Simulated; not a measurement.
# CeSb3, a composed functional: a self-consistent calculation at fixed positions

Program: an electronic-structure code (development build), plane waves with its own PAW datasets. The cell is a known structure type with other elements put in, at an estimated volume. It was generated, and needn't be a real material.

## Input

Lengths are in Å, energies in eV and positions fractional. Keys for the starting density, mixing and convergence are left out.

```yaml
crystal:
  lattice:
    - [4.76318239, 0.0, 0.0]
    - [0.0, 4.76318239, 0.0]
    - [0.0, 0.0, 4.76318239]
  atoms:
    - { symbol: Ce, position: [0.0, 0.0, 0.0] }
    - { symbol: Sb, position: [0.0, 0.5, 0.5] }
    - { symbol: Sb, position: [0.5, 0.0, 0.5] }
    - { symbol: Sb, position: [0.5, 0.5, 0.0] }
kpoints:
  mp_grid: { grid: [4, 4, 4], shift: [0.5, 0.5, 0.5] }
magnetization:
  spin_polarized: false
scf:
  occupations: { method: fermi_dirac, width: 0.0112 }
  lower_state_search: "off"
hamiltonian:
  pseudopotentials: { kind: paw }
  xc: { exchange: { b88: 0.66, pbe: 0.34 }, correlation: pbesol }
basis:
  ecutwfc: 420
```

## Result

- Free energy: -26128.7878 eV per cell, -6532.1970 eV per atom (its zero depends on the PAW datasets)
- Energy extrapolated to zero smearing: -26128.7842 eV per cell
- Valence electrons: 57
- k-points at the start of the run: 4
- Spin: not polarised

Electrons near each atom are the smooth valence density's integral over a sphere (radii in Å: Ce 1.40, Sb 1.40). The spheres may overlap, only waves up to 11 Å⁻¹ are summed, and the values aren't ionic charges.

| Atom | Electrons |
|---|---|
| Ce 1 | 9.35 |
| Sb 2 | 13.10 |
| Sb 3 | 13.10 |
| Sb 4 | 13.10 |

Long-wave Fourier components of the smooth valence density, as its integral over the cell times exp(-iG·r), in electrons:

| h k l | d, Å | Re | Im |
|---|---|---|---|
| 0 0 1 | 4.763 | -3.92 | 0.00 |
| 0 1 0 | 4.763 | -3.92 | 0.00 |
| 1 0 0 | 4.763 | -3.92 | 0.00 |
| 0 1 1 | 3.368 | -4.32 | 0.00 |
| 0 1 -1 | 3.368 | -4.32 | 0.00 |
| 1 0 1 | 3.368 | -4.32 | 0.00 |
| 1 0 -1 | 3.368 | -4.32 | 0.00 |
| 1 1 0 | 3.368 | -4.32 | 0.00 |
| 1 -1 0 | 3.368 | -4.32 | 0.00 |
| 1 1 1 | 2.750 | 28.6 | 0.00 |
| 1 1 -1 | 2.750 | 28.6 | 0.00 |
| 1 -1 1 | 2.750 | 28.6 | 0.00 |
| 1 -1 -1 | 2.750 | 28.6 | 0.00 |
| 0 0 2 | 2.382 | 24.1 | 0.00 |

This state isn't known to be the ground state.
